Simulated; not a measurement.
# Sn4Pd4Gd4, a composed functional: a self-consistent calculation at fixed positions

Program: an electronic-structure code (development build), plane waves with its own PAW datasets. The cell matches entry 1522798 of the Crystallography Open Database, at 0.996 times its volume per atom.

## Input

Lengths are in Å, energies in eV and positions fractional. Keys for the starting density, mixing and convergence are left out.

```yaml
crystal:
  lattice:
    - [7.243719, 0.0, 0.0]
    - [0.0, 4.601469, 0.0]
    - [0.0, 0.0, 7.913768]
  atoms:
    - { symbol: Sn, position: [0.301, 0.25, 0.41] }
    - { symbol: Sn, position: [0.199, 0.75, 0.91] }
    - { symbol: Sn, position: [0.801, 0.25, 0.09] }
    - { symbol: Sn, position: [0.699, 0.75, 0.59] }
    - { symbol: Pd, position: [0.199, 0.25, 0.09] }
    - { symbol: Pd, position: [0.301, 0.75, 0.59] }
    - { symbol: Pd, position: [0.699, 0.25, 0.41] }
    - { symbol: Pd, position: [0.801, 0.75, 0.91] }
    - { symbol: Gd, position: [0.0, 0.25, 0.7] }
    - { symbol: Gd, position: [0.5, 0.75, 0.2] }
    - { symbol: Gd, position: [0.5, 0.25, 0.8] }
    - { symbol: Gd, position: [0.0, 0.75, 0.3] }
kpoints:
  mp_grid: { grid: [3, 4, 3], shift: [0.5, 0.0, 0.0] }
magnetization:
  spin_polarized: false
scf:
  occupations: { method: fermi_dirac }
  lower_state_search: "off"
hamiltonian:
  pseudopotentials: { kind: paw }
  xc: { exchange: { rpbe: 0.54, pbe: 0.46 }, correlation: vwn5 }
basis:
  ecutwfc: 420
```

## Result

- Free energy: -90094.4177 eV per cell, -7507.8681 eV per atom (its zero depends on the PAW datasets)
- Energy extrapolated to zero smearing: -90093.4829 eV per cell
- Valence electrons: 200
- k-points at the start of the run: 12
- Spin: not polarised

Electrons near each atom are the smooth valence density's integral over a sphere (radii in Å: Sn 1.40, Pd 1.40, Gd 1.40). The spheres may overlap, only waves up to 11 Å⁻¹ are summed, and the values aren't ionic charges.

| Atom | Electrons |
|---|---|
| Sn 1 | 12.50 |
| Sn 2 | 12.50 |
| Sn 3 | 12.50 |
| Sn 4 | 12.50 |
| Pd 5 | 17.45 |
| Pd 6 | 17.45 |
| Pd 7 | 17.45 |
| Pd 8 | 17.45 |
| Gd 9 | 15.89 |
| Gd 10 | 15.89 |
| Gd 11 | 15.89 |
| Gd 12 | 15.89 |

Long-wave Fourier components of the smooth valence density, as its integral over the cell times exp(-iG·r), in electrons:

| h k l | d, Å | Re | Im |
|---|---|---|---|
| 1 0 1 | 5.343 | 10.7 | 0.00 |
| 1 0 -1 | 5.343 | 10.7 | 0.00 |
| 0 1 1 | 3.978 | -2.66 | 0.00 |
| 0 1 -1 | 3.978 | 2.66 | 0.00 |
| 0 0 2 | 3.957 | -0.73 | 0.00 |
| 2 0 0 | 3.622 | -24.6 | 0.00 |
| 1 1 1 | 3.487 | -12.1 | 0.00 |
| 1 1 -1 | 3.487 | -12.1 | 0.00 |
| 1 -1 1 | 3.487 | 12.1 | 0.00 |
| 1 -1 -1 | 3.487 | 12.1 | 0.00 |
| 1 0 2 | 3.473 | -13.0 | 0.00 |
| 1 0 -2 | 3.473 | 13.0 | 0.00 |
| 2 0 1 | 3.293 | -4.68 | 0.00 |
| 2 0 -1 | 3.293 | 4.68 | 0.00 |

A later search on this cell and these settings reached a state 31 meV per atom lower, so the state above isn't the ground state.
